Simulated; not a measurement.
# Ag2Sc2O4, PBE: a self-consistent calculation at fixed positions

Program: an electronic-structure code (development build), plane waves with its own PAW datasets. The cell is strained, with displaced atoms. It was generated, and needn't be a real material.

## Input

Lengths are in Å, energies in eV and positions fractional. Keys for the starting density, mixing and convergence are left out.

```yaml
crystal:
  lattice:
    - [1.551976, 2.783903, -0.08962]
    - [-1.688576, 2.862769, 0.02354]
    - [-0.43354, -0.146164, 12.285255]
  atoms:
    - { symbol: Ag, position: [0.332395, 0.309978, 0.248332] }
    - { symbol: Ag, position: [0.612103, 0.737306, 0.734317] }
    - { symbol: Sc, position: [0.995658, 0.980213, 0.993858] }
    - { symbol: Sc, position: [0.036243, 0.982877, 0.518414] }
    - { symbol: O, position: [0.406305, 0.276143, 0.080228] }
    - { symbol: O, position: [0.64176, 0.66202, 0.587157] }
    - { symbol: O, position: [0.348028, 0.305313, 0.409846] }
    - { symbol: O, position: [0.714264, 0.60142, 0.911152] }
kpoints:
  mp_grid: { grid: [7, 6, 2], shift: [0.5, 0.5, 0.0] }
magnetization:
  spin_polarized: false
scf:
  occupations: { method: fermi_dirac }
  lower_state_search: "off"
hamiltonian:
  pseudopotentials: { kind: paw }
  xc: pbe
basis:
  ecutwfc: 420
```

## Result

- Free energy: -21728.8218 eV per cell, -2716.1027 eV per atom (its zero depends on the PAW datasets)
- Energy extrapolated to zero smearing: -21728.8216 eV per cell
- Valence electrons: 84
- k-points at the start of the run: 42
- Spin: not polarised

Electrons near each atom are the smooth valence density's integral over a sphere (radii in Å: Ag 1.40, Sc 1.40, O 0.95). The spheres may overlap, only waves up to 11 Å⁻¹ are summed, and the values aren't ionic charges.

| Atom | Electrons |
|---|---|
| Ag 1 | 18.15 |
| Ag 2 | 18.39 |
| Sc 3 | 10.02 |
| Sc 4 | 10.18 |
| O 5 | 5.71 |
| O 6 | 5.91 |
| O 7 | 5.65 |
| O 8 | 5.70 |

Long-wave Fourier components of the smooth valence density, as the integral over the cell of the density times exp(-iG·r), in electrons:

| h k l | d, Å | Re | Im |
|---|---|---|---|
| 0 0 1 | 12.260 | -1.38 | 1.64 |
| 0 0 2 | 6.130 | -4.91 | -4.59 |
| 0 0 3 | 4.087 | 5.11 | 4.14 |
| 0 0 4 | 3.065 | 26.5 | 2.95 |
| 0 1 0 | 2.866 | -1.45 | 0.10 |
| 0 1 1 | 2.822 | -31.1 | -0.02 |
| 1 1 0 | 2.820 | -10.1 | -0.77 |
| 1 1 -1 | 2.764 | -25.8 | 1.29 |
| 0 1 -1 | 2.761 | 29.8 | -4.90 |
| 1 0 0 | 2.746 | -12.9 | -2.11 |
| 1 1 1 | 2.733 | 27.3 | 5.13 |
| 1 0 -1 | 2.722 | 25.7 | 3.21 |
| 0 1 2 | 2.647 | 15.8 | -2.76 |
| 1 0 1 | 2.638 | -22.2 | 1.01 |

This state isn't known to be the ground state.
